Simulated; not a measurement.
# Hf2Te2Ge2NBrH4, a composed functional: a self-consistent calculation at fixed positions

Program: an electronic-structure code (development build), plane waves with its own PAW datasets. The cell is a stack of two films. It was generated, and needn't be a real material.

## Input

Lengths are in Å, energies in eV and positions fractional. Keys for the starting density, mixing and convergence are left out.

```yaml
crystal:
  lattice:
    - [4.03018, -0.154727, 0.053263]
    - [0.154727, -3.942765, 0.086349]
    - [0.174854, -0.283469, 13.110071]
  atoms:
    - { symbol: Hf, position: [0.486155, 0.916192, 0.072797] }
    - { symbol: Hf, position: [0.972538, 0.42772, 0.40385] }
    - { symbol: Te, position: [0.473269, 0.905168, 0.321334] }
    - { symbol: Te, position: [0.976337, 0.419218, 0.165434] }
    - { symbol: Ge, position: [0.9819, 0.924981, 0.556811] }
    - { symbol: Ge, position: [0.477077, 0.410928, 0.557146] }
    - { symbol: "N", position: [0.486568, 0.891892, 0.739728] }
    - { symbol: Br, position: [0.993554, 0.406303, 0.898981] }
    - { symbol: H, position: [0.643916, 0.055113, 0.784902] }
    - { symbol: H, position: [0.351425, 0.051712, 0.689907] }
    - { symbol: H, position: [0.33222, 0.758142, 0.784882] }
    - { symbol: H, position: [0.638778, 0.769333, 0.695724] }
kpoints:
  mp_grid: { grid: [5, 5, 2], shift: [0.5, 0.5, 0.0] }
magnetization:
  spin_polarized: false
scf:
  occupations: { method: gaussian, width: 0.1254 }
  lower_state_search: "off"
hamiltonian:
  pseudopotentials: { kind: paw }
  xc: { exchange: b88, correlation: lda }
basis:
  ecutwfc: 420
```

## Result

- Free energy: -57777.3651 eV per cell, -4814.7804 eV per atom (its zero depends on the PAW datasets)
- Energy extrapolated to zero smearing: -57777.3395 eV per cell
- Valence electrons: 128
- k-points at the start of the run: 26
- Spin: not polarised

Electrons near each atom are the smooth valence density's integral over a sphere (radii in Å: Hf 1.40, Te 1.40, Ge 1.40, N 1.02, Br 1.40, H 0.66). The spheres may overlap, only waves up to 11 Å⁻¹ are summed, and the values aren't ionic charges.

| Atom | Electrons |
|---|---|
| Hf 1 | 23.73 |
| Hf 2 | 23.97 |
| Te 3 | 14.30 |
| Te 4 | 14.25 |
| Ge 5 | 12.99 |
| Ge 6 | 12.96 |
| N 7 | 5.68 |
| Br 8 | 6.08 |
| H 9 | 0.77 |
| H 10 | 0.96 |
| H 11 | 0.97 |
| H 12 | 1.11 |

Long-wave Fourier components of the smooth valence density, as its integral over the cell times exp(-iG·r), in electrons:

| h k l | d, Å | Re | Im |
|---|---|---|---|
| 0 0 1 | 13.098 | -17.9 | -30.8 |
| 0 0 2 | 6.549 | 20.6 | -10.2 |
| 0 0 3 | 4.366 | -2.61 | -19.8 |
| 1 0 0 | 4.020 | -1.26 | 0.92 |
| 0 1 0 | 3.931 | 0.07 | 2.28 |
| 1 0 1 | 3.869 | -18.3 | -7.15 |
| 1 0 -1 | 3.817 | -20.9 | 2.71 |
| 0 1 1 | 3.810 | 16.2 | 14.4 |
| 0 1 -1 | 3.723 | 18.5 | 4.14 |
| 1 0 2 | 3.463 | 0.82 | 20.0 |
| 0 1 2 | 3.435 | 6.24 | -20.3 |
| 1 0 -2 | 3.390 | 4.77 | -18.4 |
| 0 1 -2 | 3.310 | -9.36 | 14.7 |
| 0 0 4 | 3.275 | -21.9 | -23.7 |

This state isn't known to be the ground state.
